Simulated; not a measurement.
# Au2Sb2Li4, r2SCAN: a self-consistent calculation at fixed positions

Program: an electronic-structure code (development build), plane waves with its own PAW datasets. The cell is a crystal's, with a point defect. It was generated, and needn't be a real material.

## Input

Lengths are in Å, energies in eV and positions fractional. Keys for the starting density, mixing and convergence are left out.

```yaml
crystal:
  lattice:
    - [-3.017409, -0.087115, 3.162796]
    - [3.02422, 0.062467, 3.169607]
    - [0.149582, 6.390305, -0.024648]
  atoms:
    - { symbol: Au, position: [0.020638, 0.502957, 0.717623] }
    - { symbol: Sb, position: [0.528659, 0.044903, 0.233259] }
    - { symbol: Li, position: [0.948089, 0.973818, 0.481516] }
    - { symbol: Li, position: [0.515491, 0.512463, 0.000334] }
    - { symbol: Au, position: [0.999072, 0.005463, 0.001834] }
    - { symbol: Sb, position: [0.487255, 0.495382, 0.5168] }
    - { symbol: Li, position: [0.016248, 0.54541, 0.256762] }
    - { symbol: Li, position: [0.534868, 0.0073, 0.755194] }
kpoints:
  mp_grid: { grid: [4, 4, 3], shift: [0.0, 0.5, 0.0] }
magnetization:
  spin_polarized: false
scf:
  occupations: { method: cold, width: 0.0111 }
  lower_state_search: "off"
hamiltonian:
  pseudopotentials: { kind: paw }
  xc: r2scan
basis:
  ecutwfc: 500
```

## Result

- Free energy: -40147.3063 eV per cell, -5018.4133 eV per atom (its zero depends on the PAW datasets)
- Energy extrapolated to zero smearing: -40147.3063 eV per cell
- Valence electrons: 80
- k-points at the start of the run: 24
- Spin: not polarised

Electrons near each atom are the smooth valence density's integral over a sphere (radii in Å: Au 1.40, Sb 1.40, Li 1.40). The spheres may overlap, only waves up to 11 Å⁻¹ are summed, and the values aren't ionic charges.

| Atom | Electrons |
|---|---|
| Au 1 | 18.12 |
| Sb 2 | 13.47 |
| Li 3 | 3.11 |
| Li 4 | 2.93 |
| Au 5 | 18.04 |
| Sb 6 | 13.51 |
| Li 7 | 2.96 |
| Li 8 | 2.99 |

Long-wave Fourier components of the smooth valence density, as the integral over the cell of the density times exp(-iG·r), in electrons:

| h k l | d, Å | Re | Im |
|---|---|---|---|
| 0 0 1 | 6.385 | 1.95 | 4.53 |
| 0 1 0 | 4.375 | -0.35 | -2.65 |
| 1 0 0 | 4.364 | 7.31 | 0.50 |
| 1 0 -1 | 3.672 | 12.9 | -16.9 |
| 0 1 1 | 3.659 | 21.3 | -21.3 |
| 0 1 -1 | 3.560 | 25.6 | 19.5 |
| 1 0 1 | 3.537 | 18.5 | 18.4 |
| 0 0 2 | 3.192 | 0.97 | -8.30 |
| 1 1 0 | 3.166 | 1.02 | 8.56 |
| 1 -1 0 | 3.018 | 0.13 | 1.58 |
| 1 1 -1 | 2.845 | 2.04 | 0.41 |
| 1 1 1 | 2.828 | 6.74 | -5.04 |
| 1 -1 -1 | 2.781 | 6.63 | 1.16 |
| 1 -1 1 | 2.679 | 1.27 | -2.36 |

This state isn't known to be the ground state.
